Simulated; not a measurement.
# TlBiS2, PBEsol: a self-consistent calculation at fixed positions

Program: an electronic-structure code (development build), plane waves with its own PAW datasets. The cell matches entry 2209681 of the Crystallography Open Database, at 1.030 times its volume per atom.

## Input

Lengths are in Å, energies in eV and positions fractional. Keys for the starting density, mixing and convergence are left out.

```yaml
crystal:
  lattice:
    - [2.072117, 3.589007, 0.0]
    - [-2.072117, 3.589007, 0.0]
    - [0.0, -2.392672, 7.361966]
  atoms:
    - { symbol: Tl, position: [0.5, 0.5, 0.5] }
    - { symbol: Bi, position: [0.0, 0.0, 0.0] }
    - { symbol: S, position: [0.2624, 0.2624, 0.7872] }
    - { symbol: S, position: [0.7376, 0.7376, 0.2128] }
kpoints:
  mp_grid: { grid: [5, 5, 3], shift: [0.0, 0.0, 0.5] }
magnetization:
  spin_polarized: false
scf:
  occupations: { method: fermi_dirac }
  lower_state_search: "off"
hamiltonian:
  pseudopotentials: { kind: paw }
  xc: pbesol
basis:
  ecutwfc: 420
```

## Result

- Free energy: -25309.1442 eV per cell, -6327.2860 eV per atom (its zero depends on the PAW datasets)
- Energy extrapolated to zero smearing: -25309.1436 eV per cell
- Valence electrons: 40
- k-points at the start of the run: 24
- Spin: not polarised

Electrons near each atom are the smooth valence density's integral over a sphere (radii in Å: Tl 1.40, Bi 1.40, S 1.32). The spheres may overlap, only waves up to 11 Å⁻¹ are summed, and the values aren't ionic charges.

| Atom | Electrons |
|---|---|
| Tl 1 | 11.15 |
| Bi 2 | 12.61 |
| S 3 | 5.19 |
| S 4 | 5.19 |

Long-wave Fourier components of the smooth valence density, as its integral over the cell times exp(-iG·r), in electrons:

| h k l | d, Å | Re | Im |
|---|---|---|---|
| 0 0 1 | 7.362 | 4.12 | 0.00 |
| 0 0 2 | 3.681 | 11.5 | 0.00 |
| 0 1 0 | 3.542 | 0.52 | 0.00 |
| 1 0 0 | 3.542 | 0.52 | 0.00 |
| 1 1 -1 | 3.542 | 0.52 | 0.00 |
| 0 1 -1 | 3.413 | 10.4 | 0.00 |
| 1 0 -1 | 3.413 | 10.4 | 0.00 |
| 1 1 0 | 3.413 | 10.4 | 0.00 |
| 0 1 1 | 3.009 | 19.8 | 0.00 |
| 1 0 1 | 3.009 | 19.8 | 0.00 |
| 1 1 -2 | 3.009 | 19.8 | 0.00 |
| 0 1 -2 | 2.785 | -0.87 | 0.00 |
| 1 0 -2 | 2.785 | -0.87 | 0.00 |
| 1 1 1 | 2.785 | -0.87 | 0.00 |

This state isn't known to be the ground state.
